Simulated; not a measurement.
# Pd6Lu2, PBE: a self-consistent calculation at fixed positions

Program: an electronic-structure code (development build), plane waves with its own PAW datasets. The cell is strained, with displaced atoms. It was generated, and needn't be a real material.

## Input

Lengths are in Å, energies in eV and positions fractional. Keys for the starting density, mixing and convergence are left out.

```yaml
crystal:
  lattice:
    - [8.141075, -0.002159, 0.01612]
    - [-0.00108, 4.086045, -0.005023]
    - [0.00806, -0.005023, 4.08141]
  atoms:
    - { symbol: Pd, position: [0.008856, 0.50319, 0.49584] }
    - { symbol: Pd, position: [0.508526, 0.49787, 0.482621] }
    - { symbol: Pd, position: [0.256555, 0.990912, 0.493331] }
    - { symbol: Pd, position: [0.748843, 0.991761, 0.492542] }
    - { symbol: Pd, position: [0.243103, 0.486266, 0.016578] }
    - { symbol: Pd, position: [0.747356, 0.516825, 0.003286] }
    - { symbol: Lu, position: [0.993567, 0.001413, 0.02038] }
    - { symbol: Lu, position: [0.504391, 0.007697, 0.986086] }
kpoints:
  mp_grid: { grid: [3, 5, 5], shift: [0.0, 0.5, 0.0] }
magnetization:
  spin_polarized: false
scf:
  occupations: { method: fermi_dirac }
  lower_state_search: "off"
hamiltonian:
  pseudopotentials: { kind: paw }
  xc: pbe
basis:
  ecutwfc: 420
```

## Result

- Free energy: -71308.8343 eV per cell, -8913.6043 eV per atom (its zero depends on the PAW datasets)
- Energy extrapolated to zero smearing: -71308.7666 eV per cell
- Valence electrons: 158
- k-points at the start of the run: 38
- Spin: not polarised

Electrons near each atom are the smooth valence density's integral over a sphere (radii in Å: Pd 1.40, Lu 1.40). The spheres may overlap, only waves up to 11 Å⁻¹ are summed, and the values aren't ionic charges.

| Atom | Electrons |
|---|---|
| Pd 1 | 17.35 |
| Pd 2 | 17.36 |
| Pd 3 | 17.33 |
| Pd 4 | 17.38 |
| Pd 5 | 17.33 |
| Pd 6 | 17.38 |
| Lu 7 | 23.04 |
| Lu 8 | 23.05 |

Long-wave Fourier components of the smooth valence density, as its integral over the cell times exp(-iG·r), in electrons:

| h k l | d, Å | Re | Im |
|---|---|---|---|
| 1 0 0 | 8.141 | -0.38 | 1.58 |
| 0 1 0 | 4.086 | 11.7 | 0.75 |
| 0 0 1 | 4.081 | 11.4 | -5.74 |
| 2 0 0 | 4.071 | 11.4 | -3.29 |
| 1 0 1 | 3.654 | -0.09 | -1.63 |
| 1 -1 0 | 3.653 | 1.45 | 0.26 |
| 1 1 0 | 3.651 | -3.43 | 2.44 |
| 1 0 -1 | 3.643 | 1.76 | 4.41 |
| 0 1 -1 | 2.891 | 10.9 | -3.27 |
| 2 0 1 | 2.888 | 11.0 | 0.94 |
| 2 -1 0 | 2.885 | 11.1 | 7.33 |
| 0 1 1 | 2.884 | 10.9 | -0.80 |
| 2 1 0 | 2.883 | 10.8 | 2.67 |
| 2 0 -1 | 2.876 | 10.9 | 0.55 |

This state isn't known to be the ground state.
